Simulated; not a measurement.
# Nd2O2Cl2, LDA: a self-consistent calculation at fixed positions

Program: an electronic-structure code (development build), plane waves with its own PAW datasets. The cell is strained, with displaced atoms. It was generated, and needn't be a real material.

## Input

Lengths are in Å, energies in eV and positions fractional. Keys for the starting density, mixing and convergence are left out.

```yaml
crystal:
  lattice:
    - [3.977883, 0.070667, -0.036642]
    - [0.070667, 4.163934, 0.064471]
    - [-0.061848, 0.108821, 6.764837]
  atoms:
    - { symbol: Nd, position: [0.033078, 0.502635, 0.186678], spin: 3, spin_axis: [-0.00914, 0.01608, 0.99983] }
    - { symbol: Nd, position: [0.504226, 0.026688, 0.805531], spin: -3, spin_axis: [-0.00914, 0.01608, 0.99983] }
    - { symbol: O, position: [0.018947, 0.99494, 0.024672] }
    - { symbol: O, position: [0.508007, 0.518086, 0.997587] }
    - { symbol: Cl, position: [0.010123, 0.499971, 0.649964] }
    - { symbol: Cl, position: [0.499943, 0.947901, 0.391665] }
kpoints:
  mp_grid: { grid: [5, 4, 3], shift: [0.5, 0.5, 0.5] }
magnetization:
  noncollinear: true
  spin_orbit: false
scf:
  occupations: { method: fermi_dirac }
hamiltonian:
  pseudopotentials: { kind: paw }
  xc: lda
basis:
  ecutwfc: 420
```

## Result

- Free energy: -17498.7820 eV per cell, -2916.4637 eV per atom (its zero depends on the PAW datasets)
- Energy extrapolated to zero smearing: -17498.4334 eV per cell
- Valence electrons: 54
- k-points at the start of the run: 30
- Spin: spinor wavefunctions
- Total spin moment of the cell: about (0.1, -0.1, -6.0) μB

Electrons near each atom are the smooth valence density's integral over a sphere (radii in Å: Nd 1.40, O 0.95, Cl 1.28). The spheres may overlap, only waves up to 11 Å⁻¹ are summed, and the values aren't ionic charges. The spin moments are the program's own, under a smooth weight round each atom that overlaps its neighbours', so an atom can show some of a neighbour's spin and they needn't add up to the total.

| Atom | Electrons | Spin moment (x, y, z), μB |
|---|---|---|
| Nd 1 | 11.53 | 0.03, -0.04, -2.82 |
| Nd 2 | 11.47 | 0.03, -0.05, -2.90 |
| O 3 | 5.61 | 0.00, 0.00, 0.03 |
| O 4 | 5.61 | 0.00, 0.00, 0.03 |
| Cl 5 | 6.22 | 0.00, 0.00, 0.01 |
| Cl 6 | 6.22 | 0.00, 0.00, 0.01 |

Long-wave Fourier components of the smooth valence density, as its integral over the cell times exp(-iG·r), in electrons:

| h k l | d, Å | Re | Im |
|---|---|---|---|
| 0 0 1 | 6.761 | 11.6 | 0.50 |
| 0 1 0 | 4.160 | -0.34 | 1.00 |
| 1 0 0 | 3.976 | -0.24 | -2.24 |
| 0 1 1 | 3.595 | 1.21 | 6.97 |
| 0 1 -1 | 3.494 | -3.29 | -8.28 |
| 1 0 -1 | 3.456 | 2.54 | 8.26 |
| 1 0 1 | 3.399 | -0.52 | -9.54 |
| 0 0 2 | 3.381 | -1.86 | -1.78 |
| 1 1 0 | 2.926 | -10.3 | 0.65 |
| 1 -1 0 | 2.825 | -9.63 | 1.17 |
| 1 1 1 | 2.694 | 7.49 | -0.91 |
| 1 1 -1 | 2.677 | 8.76 | 1.81 |
| 0 1 2 | 2.666 | 0.76 | 13.1 |
| 1 -1 -1 | 2.640 | 5.95 | 0.29 |

This state isn't known to be the ground state. An open f shell has many self-consistent states, and a run often ends in a higher one.
